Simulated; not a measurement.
# InSn2Br6Na, PBEsol: a self-consistent calculation at fixed positions

Program: an electronic-structure code (development build), plane waves with its own PAW datasets. The cell is a known structure type with other elements put in, at an estimated volume. It was generated, and needn't be a real material.

## Input

Lengths are in Å, energies in eV and positions fractional. Keys for the starting density, mixing and convergence are left out.

```yaml
crystal:
  lattice:
    - [0.0, 5.138272, 5.138272]
    - [5.138272, 0.0, 5.138272]
    - [5.138272, 5.138272, 0.0]
  atoms:
    - { symbol: In, position: [0.5, 0.5, 0.5] }
    - { symbol: Sn, position: [0.25, 0.25, 0.25] }
    - { symbol: Sn, position: [0.75, 0.75, 0.75] }
    - { symbol: Br, position: [0.73859, 0.26141, 0.26141] }
    - { symbol: Br, position: [0.26141, 0.73859, 0.26141] }
    - { symbol: Br, position: [0.26141, 0.73859, 0.73859] }
    - { symbol: Br, position: [0.73859, 0.26141, 0.73859] }
    - { symbol: Br, position: [0.26141, 0.26141, 0.73859] }
    - { symbol: Br, position: [0.73859, 0.73859, 0.26141] }
    - { symbol: Na, position: [0.0, 0.0, 0.0] }
kpoints:
  mp_grid: { grid: [3, 3, 3], shift: [0.0, 0.0, 0.0] }
magnetization:
  spin_polarized: false
scf:
  occupations: { method: fermi_dirac }
  lower_state_search: "off"
hamiltonian:
  pseudopotentials: { kind: paw }
  xc: pbesol
basis:
  ecutwfc: 420
```

## Result

- Free energy: -35323.1121 eV per cell, -3532.3112 eV per atom (its zero depends on the PAW datasets)
- Energy extrapolated to zero smearing: -35322.9885 eV per cell
- Valence electrons: 92
- k-points at the start of the run: 4
- Spin: not polarised

Electrons near each atom are the smooth valence density's integral over a sphere (radii in Å: In 1.40, Sn 1.40, Br 1.40, Na 1.40). The spheres may overlap, only waves up to 11 Å⁻¹ are summed, and the values aren't ionic charges.

| Atom | Electrons |
|---|---|
| In 1 | 11.93 |
| Sn 2 | 11.85 |
| Sn 3 | 11.85 |
| Br 4 | 6.16 |
| Br 5 | 6.16 |
| Br 6 | 6.16 |
| Br 7 | 6.16 |
| Br 8 | 6.16 |
| Br 9 | 6.16 |
| Na 10 | 8.48 |

Long-wave Fourier components of the smooth valence density, as its integral over the cell times exp(-iG·r), in electrons:

| h k l | d, Å | Re | Im |
|---|---|---|---|
| 0 0 1 | 5.933 | -5.26 | 0.00 |
| 0 1 0 | 5.933 | -5.26 | 0.00 |
| 1 0 0 | 5.933 | -5.26 | 0.00 |
| 1 1 1 | 5.933 | -5.26 | 0.00 |
| 0 1 1 | 5.138 | 6.39 | 0.00 |
| 1 0 1 | 5.138 | 6.39 | 0.00 |
| 1 1 0 | 5.138 | 6.39 | 0.00 |
| 1 2 1 | 3.633 | 26.7 | 0.00 |
| 2 1 1 | 3.633 | 26.7 | 0.00 |
| 0 1 -1 | 3.633 | 26.7 | 0.00 |
| 1 0 -1 | 3.633 | 26.7 | 0.00 |
| 1 1 2 | 3.633 | 26.7 | 0.00 |
| 1 -1 0 | 3.633 | 26.7 | 0.00 |
| 0 1 2 | 3.099 | -0.56 | 0.00 |

This state isn't known to be the ground state.
